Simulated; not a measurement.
# ThAs, a composed functional: a self-consistent calculation at fixed positions

Program: an electronic-structure code (development build), plane waves with its own PAW datasets. The cell matches entry 9008741 of the Crystallography Open Database, at 1.010 times its volume per atom.

## Input

Lengths are in Å, energies in eV and positions fractional. Keys for the starting density, mixing and convergence are left out.

```yaml
crystal:
  lattice:
    - [0.0, 2.996226, 2.996226]
    - [2.996226, 0.0, 2.996226]
    - [2.996226, 2.996226, 0.0]
  atoms:
    - { symbol: Th, position: [0.0, 0.0, 0.0] }
    - { symbol: As, position: [0.5, 0.5, 0.5] }
kpoints:
  mp_grid: { grid: [5, 5, 5], shift: [0.0, 0.0, 0.0] }
magnetization:
  spin_polarized: false
scf:
  occupations: { method: fermi_dirac }
  lower_state_search: "off"
hamiltonian:
  pseudopotentials: { kind: paw }
  xc: { exchange: { pbe: 0.81, b88: 0.19 }, correlation: lyp }
basis:
  ecutwfc: 420
```

## Result

- Free energy: -18085.1508 eV per cell, -9042.5754 eV per atom (its zero depends on the PAW datasets)
- Energy extrapolated to zero smearing: -18085.1293 eV per cell
- Valence electrons: 27
- k-points at the start of the run: 10
- Spin: not polarised

Electrons near each atom are the smooth valence density's integral over a sphere (radii in Å: Th 1.40, As 1.40). The spheres may overlap, only waves up to 11 Å⁻¹ are summed, and the values aren't ionic charges.

| Atom | Electrons |
|---|---|
| Th 1 | 8.54 |
| As 2 | 14.40 |

Long-wave Fourier components of the smooth valence density, as its integral over the cell times exp(-iG·r), in electrons:

| h k l | d, Å | Re | Im |
|---|---|---|---|
| 0 1 0 | 3.460 | -6.15 | 0.00 |
| 1 0 0 | 3.460 | -6.15 | 0.00 |
| 1 1 1 | 3.460 | -6.15 | 0.00 |
| 0 0 1 | 3.460 | -6.15 | 0.00 |
| 0 1 1 | 2.996 | 13.9 | 0.00 |
| 1 0 1 | 2.996 | 13.9 | 0.00 |
| 1 1 0 | 2.996 | 13.9 | 0.00 |
| 1 1 2 | 2.119 | 8.94 | 0.00 |
| 1 -1 0 | 2.119 | 8.94 | 0.00 |
| 0 1 -1 | 2.119 | 8.94 | 0.00 |
| 1 0 -1 | 2.119 | 8.94 | 0.00 |
| 1 2 1 | 2.119 | 8.94 | 0.00 |
| 2 1 1 | 2.119 | 8.94 | 0.00 |
| 0 2 1 | 1.807 | -5.79 | 0.00 |

This state isn't known to be the ground state.
